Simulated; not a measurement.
# SiC2OH7Br, a composed functional: a self-consistent calculation at fixed positions

Program: an electronic-structure code (development build), plane waves with its own PAW datasets. The system is an isolated atom, molecule or cluster in a periodic box.

## Input

Lengths are in Å, energies in eV and positions fractional. Keys for the starting density, mixing and convergence are left out.

```yaml
crystal:
  lattice:
    - [12.66519, 0.0, 0.0]
    - [0.0, 12.269765, 0.0]
    - [0.0, 0.0, 13.654453]
  atoms:
    - { symbol: Si, position: [0.407847395, 0.506229257, 0.440268588] }
    - { symbol: C, position: [0.496405974, 0.565708638, 0.535472989] }
    - { symbol: O, position: [0.592692138, 0.509544733, 0.54826138] }
    - { symbol: C, position: [0.576277619, 0.415949513, 0.609490906] }
    - { symbol: H, position: [0.345177636, 0.59022938, 0.412998243] }
    - { symbol: Br, position: [0.512535461, 0.439852595, 0.320169581] }
    - { symbol: H, position: [0.35386581, 0.422963678, 0.481241979] }
    - { symbol: H, position: [0.515238473, 0.643698107, 0.527501303] }
    - { symbol: H, position: [0.45025791, 0.556241317, 0.614051194] }
    - { symbol: H, position: [0.51952217, 0.361852728, 0.574045719] }
    - { symbol: H, position: [0.654822364, 0.356301893, 0.611543754] }
    - { symbol: H, position: [0.556754012, 0.437488607, 0.679830419] }
kpoints:
  mp_grid: { grid: [1, 1, 1], shift: [0, 0, 0] }
magnetization:
  spin_polarized: false
scf:
  occupations: { method: fermi_dirac }
hamiltonian:
  pseudopotentials: { kind: paw }
  xc:
    exchange: pbe
    correlation: pbe
    exx: { coeff: 0.481, omega: 0.211 }
basis:
  ecutwfc: 420
```

## Result

- Free energy: -4603.8506 eV per cell, -383.6542 eV per atom (its zero depends on the PAW datasets)
- Valence electrons: 32
- k-points at the start of the run: 1
- Spin: not polarised

Electrons near each atom are the smooth valence density's integral over a sphere (radii in Å: Si 1.40, C 1.06, O 0.95, H 0.66, Br 1.40). The spheres may overlap, only waves up to 11 Å⁻¹ are summed, and the values aren't ionic charges.

| Atom | Electrons |
|---|---|
| Si 1 | 4.35 |
| C 2 | 4.71 |
| O 3 | 6.00 |
| C 4 | 4.66 |
| H 5 | 0.82 |
| Br 6 | 6.15 |
| H 7 | 0.82 |
| H 8 | 1.02 |
| H 9 | 0.75 |
| H 10 | 0.89 |
| H 11 | 0.73 |
| H 12 | 0.98 |

Long-wave Fourier components of the smooth valence density, as its integral over the cell times exp(-iG·r), in electrons:

| h k l | d, Å | Re | Im |
|---|---|---|---|
| 0 0 1 | 13.655 | -24.3 | -0.33 |
| 1 0 0 | 12.665 | -27.4 | 3.05 |
| 0 1 0 | 12.270 | -28.0 | -3.06 |
| 1 0 1 | 9.286 | 17.1 | -1.64 |
| 1 0 -1 | 9.286 | 24.0 | -2.72 |
| 0 1 1 | 9.126 | 21.0 | 1.46 |
| 0 1 -1 | 9.126 | 21.7 | 0.42 |
| 1 1 0 | 8.812 | 25.8 | -0.12 |
| 1 -1 0 | 8.812 | 22.2 | -5.17 |
| 1 1 1 | 7.404 | -15.6 | 1.38 |
| 1 1 -1 | 7.404 | -22.9 | 1.29 |
| 1 -1 1 | 7.404 | -14.6 | 1.18 |
| 1 -1 -1 | 7.404 | -19.0 | 3.88 |
| 0 0 2 | 6.827 | 9.50 | -4.10 |

This state isn't known to be the ground state.
